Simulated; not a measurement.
# ReBr6K2, LDA: a self-consistent calculation at fixed positions

Program: an electronic-structure code (development build), plane waves with its own PAW datasets. The cell is strained, with displaced atoms. It was generated, and needn't be a real material.

## Input

Lengths are in Å, energies in eV and positions fractional. Keys for the starting density, mixing and convergence are left out.

```yaml
crystal:
  lattice:
    - [-0.048542, 5.237654, 5.146864]
    - [5.250808, -0.057525, 5.155848]
    - [5.174535, 5.170364, 0.018748]
  atoms:
    - { symbol: Re, position: [0.012195, 0.988239, 0.994684] }
    - { symbol: Br, position: [0.77732, 0.226874, 0.232793] }
    - { symbol: Br, position: [0.235319, 0.76007, 0.240256] }
    - { symbol: Br, position: [0.25397, 0.740376, 0.752131] }
    - { symbol: Br, position: [0.76597, 0.245121, 0.751778] }
    - { symbol: Br, position: [0.223463, 0.256757, 0.765303] }
    - { symbol: Br, position: [0.738276, 0.780424, 0.234969] }
    - { symbol: K, position: [0.24834, 0.267474, 0.252087] }
    - { symbol: K, position: [0.754721, 0.746046, 0.763999] }
kpoints:
  mp_grid: { grid: [3, 3, 3], shift: [0.0, 0.5, 0.0] }
magnetization:
  spin_polarized: false
scf:
  occupations: { method: fermi_dirac }
  lower_state_search: "off"
hamiltonian:
  pseudopotentials: { kind: paw }
  xc: lda
basis:
  ecutwfc: 420
```

## Result

- Free energy: -29771.0557 eV per cell, -3307.8951 eV per atom (its zero depends on the PAW datasets)
- Energy extrapolated to zero smearing: -29770.9034 eV per cell
- Valence electrons: 75
- k-points at the start of the run: 14
- Spin: not polarised

Electrons near each atom are the smooth valence density's integral over a sphere (radii in Å: Re 1.40, Br 1.40, K 1.40). The spheres may overlap, only waves up to 11 Å⁻¹ are summed, and the values aren't ionic charges.

| Atom | Electrons |
|---|---|
| Re 1 | 13.56 |
| Br 2 | 6.10 |
| Br 3 | 6.11 |
| Br 4 | 6.05 |
| Br 5 | 6.07 |
| Br 6 | 6.10 |
| Br 7 | 6.09 |
| K 8 | 7.77 |
| K 9 | 7.77 |

Long-wave Fourier components of the smooth valence density, as the integral over the cell of the density times exp(-iG·r), in electrons:

| h k l | d, Å | Re | Im |
|---|---|---|---|
| 0 1 0 | 6.062 | 13.5 | 0.87 |
| 1 0 0 | 6.048 | 15.3 | -0.94 |
| 1 1 1 | 5.975 | 14.3 | 0.42 |
| 0 0 1 | 5.946 | 15.3 | 0.46 |
| 0 1 1 | 5.236 | 8.43 | -0.09 |
| 1 0 1 | 5.232 | 8.38 | 0.82 |
| 1 1 0 | 5.142 | 8.35 | 0.50 |
| 1 -1 0 | 3.746 | 13.6 | 2.22 |
| 1 2 1 | 3.679 | 13.6 | -1.08 |
| 2 1 1 | 3.671 | 13.7 | -3.09 |
| 0 1 -1 | 3.664 | 13.7 | 2.13 |
| 1 0 -1 | 3.659 | 13.8 | -0.63 |
| 1 1 2 | 3.657 | 13.5 | -2.15 |
| 0 2 1 | 3.177 | 9.31 | 1.07 |

This state isn't known to be the ground state.
